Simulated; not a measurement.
# Yb2Zn2Sn2, a composed functional: a self-consistent calculation at fixed positions

Program: an electronic-structure code (development build), plane waves with its own PAW datasets. The cell is strained, with displaced atoms. It was generated, and needn't be a real material.

## Input

Lengths are in Å, energies in eV and positions fractional. Keys for the starting density, mixing and convergence are left out.

```yaml
crystal:
  lattice:
    - [2.296829, 4.065835, 0.007472]
    - [-2.350032, 4.096552, 0.090901]
    - [-0.134162, 0.091332, 7.302727]
  atoms:
    - { symbol: Yb, position: [0.109002, 0.000673, 0.248597], spin: 1.0 }
    - { symbol: Yb, position: [0.002681, 0.947649, 0.759282], spin: 1.0 }
    - { symbol: Zn, position: [0.318681, 0.297896, 0.068022] }
    - { symbol: Zn, position: [0.697308, 0.663175, 0.576545] }
    - { symbol: Sn, position: [0.351717, 0.333674, 0.447617] }
    - { symbol: Sn, position: [0.6559, 0.698166, 0.957548] }
kpoints:
  mp_grid: { grid: [3, 3, 2], shift: [0, 0, 0] }
magnetization:
  spin_polarized: true
scf:
  occupations: { method: fermi_dirac }
hamiltonian:
  pseudopotentials: { kind: paw }
  xc:
    exchange: pbe
    correlation: pbe
    exx: { coeff: 0.362, omega: 0.154 }
basis:
  ecutwfc: 420
```

## Result

The hybrid ran on the mesh above. Its free energy and density were then corrected to a 5×5×3 mesh, by adding the change that a PBE run showed between the two meshes.

- Free energy: -46286.9608 eV per cell, -7714.4935 eV per atom (its zero depends on the PAW datasets)
- Valence electrons: 100
- k-points at the start of the run: 10
- Spin: collinear, with every site's spin moment under 0.01 μB

Electrons near each atom are the smooth valence density's integral over a sphere (radii in Å: Yb 1.40, Zn 1.40, Sn 1.40). The spheres may overlap, only waves up to 11 Å⁻¹ are summed, and the values aren't ionic charges.

| Atom | Electrons |
|---|---|
| Yb 1 | 22.28 |
| Yb 2 | 22.21 |
| Zn 3 | 11.38 |
| Zn 4 | 11.24 |
| Sn 5 | 12.40 |
| Sn 6 | 12.48 |

Long-wave Fourier components of the smooth valence density, as its integral over the cell times exp(-iG·r), in electrons:

| h k l | d, Å | Re | Im |
|---|---|---|---|
| 0 0 1 | 7.298 | 1.97 | -0.26 |
| 1 1 0 | 4.080 | 9.19 | -6.01 |
| 0 1 0 | 4.058 | 20.9 | 6.01 |
| 1 0 0 | 4.015 | 14.9 | -11.8 |
| 0 0 2 | 3.649 | -9.28 | -2.20 |
| 0 1 1 | 3.614 | -13.9 | 0.36 |
| 1 1 1 | 3.599 | -8.38 | -0.24 |
| 1 0 -1 | 3.547 | 23.7 | -5.53 |
| 1 1 -1 | 3.525 | 4.60 | -6.23 |
| 1 0 1 | 3.489 | -22.4 | 3.73 |
| 0 1 -1 | 3.483 | 22.5 | 2.84 |
| 0 1 2 | 2.774 | -40.1 | -1.95 |
| 1 1 2 | 2.753 | -43.0 | 11.6 |
| 1 0 -2 | 2.727 | -39.5 | 8.87 |

This state isn't known to be the ground state.
